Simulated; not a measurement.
# Ni2O2, r2SCAN: a self-consistent calculation at fixed positions

Program: an electronic-structure code (development build), plane waves with its own PAW datasets. The cell is a known structure type with other elements put in, at an estimated volume. It was generated, and needn't be a real material.

## Input

Lengths are in Å, energies in eV and positions fractional. Keys for the starting density, mixing and convergence are left out.

```yaml
crystal:
  lattice:
    - [4.04632537, 2.02316269, 2.02316269]
    - [2.02316269, 4.04632537, 2.02316269]
    - [2.02316269, 2.02316269, 4.04632537]
  atoms:
    - { symbol: Ni, position: [0.0, 0.0, 0.0], spin: 2.0 }
    - { symbol: Ni, position: [0.5, 0.5, 0.5], spin: 2.0 }
    - { symbol: O, position: [0.25, 0.25, 0.25] }
    - { symbol: O, position: [0.75, 0.75, 0.75] }
kpoints:
  mp_grid: { grid: [7, 7, 7], shift: [0.0, 0.0, 0.0] }
magnetization:
  spin_polarized: true
scf:
  occupations: { method: fermi_dirac }
hamiltonian:
  pseudopotentials: { kind: paw }
  xc: r2scan
basis:
  ecutwfc: 500
```

## Result

- Free energy: -12827.0263 eV per cell, -3206.7566 eV per atom (its zero depends on the PAW datasets)
- Energy extrapolated to zero smearing: -12827.0263 eV per cell
- Valence electrons: 48
- k-points at the start of the run: 172 (the crystal's symmetry wasn't imposed)
- Spin: collinear
- Total spin moment of the cell: about 0.0 μB

Electrons near each atom are the smooth valence density's integral over a sphere (radii in Å: Ni 1.38, O 0.95). The spheres may overlap, only waves up to 11 Å⁻¹ are summed, and the values aren't ionic charges. The spin moments are the program's own, from other spheres that don't overlap.

| Atom | Electrons | Spin moment, μB |
|---|---|---|
| Ni 1 | 17.94 | 1.54 |
| Ni 2 | 17.94 | -1.54 |
| O 3 | 5.85 | 0.00 |
| O 4 | 5.85 | 0.00 |

Long-wave Fourier components of the smooth valence density, as its integral over the cell times exp(-iG·r), in electrons:

| h k l | d, Å | Re | Im |
|---|---|---|---|
| 2 2 2 | 2.336 | 16.2 | 0.00 |
| 1 1 0 | 2.336 | 16.2 | 0.00 |
| 0 1 1 | 2.336 | 16.2 | 0.00 |
| 1 0 1 | 2.336 | 16.2 | 0.00 |
| 1 1 2 | 2.023 | 27.4 | 0.00 |
| 1 2 1 | 2.023 | 27.4 | 0.00 |
| 2 1 1 | 2.023 | 27.4 | 0.00 |
| 3 2 3 | 1.431 | 18.1 | 0.00 |
| 2 3 3 | 1.431 | 18.1 | 0.00 |
| 3 3 2 | 1.431 | 18.1 | 0.00 |
| 0 1 -1 | 1.431 | 18.1 | 0.00 |
| 1 0 -1 | 1.431 | 18.1 | 0.00 |
| 1 -1 0 | 1.431 | 18.1 | 0.00 |
| 4 3 3 | 1.220 | 9.60 | 0.00 |

This state isn't known to be the ground state.
